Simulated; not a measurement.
# Sb2Fe2Se4O4, r2SCAN: a self-consistent calculation at fixed positions

Program: an electronic-structure code (development build), plane waves with its own PAW datasets. The cell is a known structure type with other elements put in, at an estimated volume. It was generated, and needn't be a real material.

## Input

Lengths are in Å, energies in eV and positions fractional. Keys for the starting density, mixing and convergence are left out.

```yaml
crystal:
  lattice:
    - [0.0, 5.496288, 0.0]
    - [6.599811, -2.748144, 0.0]
    - [1.463649, 0.0, -5.915681]
  atoms:
    - { symbol: Sb, position: [0.18497, 0.0, 0.75] }
    - { symbol: Sb, position: [0.81503, 0.0, 0.25] }
    - { symbol: Fe, position: [0.5, 0.5, 0.0] }
    - { symbol: Fe, position: [0.0, 0.5, 0.5] }
    - { symbol: Se, position: [0.7438, 0.3928, 0.8171] }
    - { symbol: Se, position: [0.351, 0.6072, 0.6829] }
    - { symbol: Se, position: [0.2562, 0.6072, 0.1829] }
    - { symbol: Se, position: [0.649, 0.3928, 0.3171] }
    - { symbol: O, position: [0.1858, 0.1958, 0.0325] }
    - { symbol: O, position: [0.99, 0.8042, 0.4675] }
    - { symbol: O, position: [0.8142, 0.8042, 0.9675] }
    - { symbol: O, position: [0.01, 0.1958, 0.5325] }
kpoints:
  mp_grid: { grid: [4, 3, 3], shift: [0.5, 0.5, 0.5] }
magnetization:
  spin_polarized: false
scf:
  occupations: { method: cold, width: 0.2904 }
  lower_state_search: "off"
hamiltonian:
  pseudopotentials: { kind: paw }
  xc: r2scan
basis:
  ecutwfc: 500
```

## Result

- Free energy: -46149.4308 eV per cell, -3845.7859 eV per atom (its zero depends on the PAW datasets)
- Energy extrapolated to zero smearing: -46149.4586 eV per cell
- Valence electrons: 150
- k-points at the start of the run: 18
- Spin: not polarised

Electrons near each atom are the smooth valence density's integral over a sphere (radii in Å: Sb 1.40, Fe 1.40, Se 1.40, O 0.95). The spheres may overlap, only waves up to 11 Å⁻¹ are summed, and the values aren't ionic charges.

| Atom | Electrons |
|---|---|
| Sb 1 | 12.71 |
| Sb 2 | 12.71 |
| Fe 3 | 16.51 |
| Fe 4 | 16.51 |
| Se 5 | 15.18 |
| Se 6 | 15.18 |
| Se 7 | 15.18 |
| Se 8 | 15.18 |
| O 9 | 5.54 |
| O 10 | 5.54 |
| O 11 | 5.54 |
| O 12 | 5.54 |

Long-wave Fourier components of the smooth valence density, as its integral over the cell times exp(-iG·r), in electrons:

| h k l | d, Å | Re | Im |
|---|---|---|---|
| 0 1 0 | 6.407 | -41.2 | 0.00 |
| 1 0 0 | 5.051 | 7.31 | 0.00 |
| 1 -1 0 | 5.051 | 7.31 | 0.00 |
| 1 0 1 | 4.035 | -13.3 | 0.00 |
| 1 -1 -1 | 4.035 | 13.3 | 0.00 |
| 1 0 -1 | 3.673 | -37.9 | 0.00 |
| 1 -1 1 | 3.673 | 37.9 | 0.00 |
| 1 1 0 | 3.373 | 40.6 | 0.00 |
| 1 -2 0 | 3.373 | 40.6 | 0.00 |
| 0 2 0 | 3.203 | 37.5 | 0.00 |
| 1 1 1 | 3.203 | 39.2 | 0.00 |
| 1 -2 -1 | 3.203 | -39.2 | 0.00 |
| 0 1 2 | 2.971 | 1.30 | 0.00 |
| 0 0 2 | 2.958 | -7.13 | 0.00 |

This state isn't known to be the ground state.
